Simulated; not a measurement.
# DyO6C3H3, PBE: a self-consistent calculation at fixed positions

Program: an electronic-structure code (development build), plane waves with its own PAW datasets. The cell comes from a database entry, at a slightly scaled volume.

## Input

Lengths are in Å, energies in eV and positions fractional. Keys for the starting density, mixing and convergence are left out.

```yaml
crystal:
  lattice:
    - [5.162938, 2.980821, 1.309956]
    - [-5.162938, 2.980821, 1.309956]
    - [0.0, -5.961652, 1.309956]
  atoms:
    - { symbol: Dy, position: [0.06803, 0.06803, 0.06803] }
    - { symbol: O, position: [0.1817, 0.1818, 0.785] }
    - { symbol: O, position: [0.785, 0.1817, 0.1818] }
    - { symbol: O, position: [0.1818, 0.785, 0.1817] }
    - { symbol: O, position: [0.4791, 0.4792, 0.7302] }
    - { symbol: O, position: [0.7302, 0.4791, 0.4792] }
    - { symbol: O, position: [0.4792, 0.7302, 0.4791] }
    - { symbol: C, position: [0.4575, 0.4574, 0.9191] }
    - { symbol: C, position: [0.9191, 0.4575, 0.4574] }
    - { symbol: C, position: [0.4574, 0.9191, 0.4575] }
    - { symbol: H, position: [0.693896, 0.693796, 0.213875] }
    - { symbol: H, position: [0.213875, 0.693896, 0.693796] }
    - { symbol: H, position: [0.693796, 0.213875, 0.693896] }
kpoints:
  mp_grid: { grid: [5, 5, 5], shift: [0.5, 0.5, 0.5] }
magnetization:
  spin_polarized: false
scf:
  occupations: { method: fermi_dirac }
  lower_state_search: "off"
hamiltonian:
  pseudopotentials: { kind: paw }
  xc: pbe
basis:
  ecutwfc: 420
```

## Result

- Free energy: -14809.1306 eV per cell, -1139.1639 eV per atom (its zero depends on the PAW datasets)
- Energy extrapolated to zero smearing: -14808.7229 eV per cell
- Valence electrons: 71
- k-points at the start of the run: 23
- Spin: not polarised

Electrons near each atom are the smooth valence density's integral over a sphere (radii in Å: Dy 1.40, O 0.95, C 1.06, H 0.66). The spheres may overlap, only waves up to 11 Å⁻¹ are summed, and the values aren't ionic charges.

| Atom | Electrons |
|---|---|
| Dy 1 | 17.75 |
| O 2 | 6.01 |
| O 3 | 6.01 |
| O 4 | 6.01 |
| O 5 | 5.97 |
| O 6 | 5.97 |
| O 7 | 5.97 |
| C 8 | 5.70 |
| C 9 | 5.70 |
| C 10 | 5.70 |
| H 11 | 0.92 |
| H 12 | 0.92 |
| H 13 | 0.92 |

Long-wave Fourier components of the smooth valence density, as its integral over the cell times exp(-iG·r), in electrons:

| h k l | d, Å | Re | Im |
|---|---|---|---|
| 0 1 -1 | 5.163 | 14.9 | 0.00 |
| 1 0 -1 | 5.163 | 14.9 | 0.00 |
| 1 -1 0 | 5.163 | 14.9 | 0.00 |
| 0 0 1 | 3.598 | 4.65 | -5.80 |
| 0 1 0 | 3.598 | 4.65 | -5.80 |
| 1 0 0 | 3.598 | 4.65 | -5.80 |
| 1 -2 1 | 2.981 | -0.83 | -0.82 |
| 1 1 -2 | 2.981 | -0.83 | -0.82 |
| 2 -1 -1 | 2.981 | -0.83 | 0.82 |
| 1 1 -1 | 2.952 | 15.2 | 9.98 |
| 1 -1 1 | 2.952 | 15.2 | 9.98 |
| 1 -1 -1 | 2.952 | 15.2 | -9.98 |
| 0 2 -2 | 2.582 | 20.1 | 0.01 |
| 2 0 -2 | 2.582 | 20.1 | -0.01 |

This state isn't known to be the ground state.
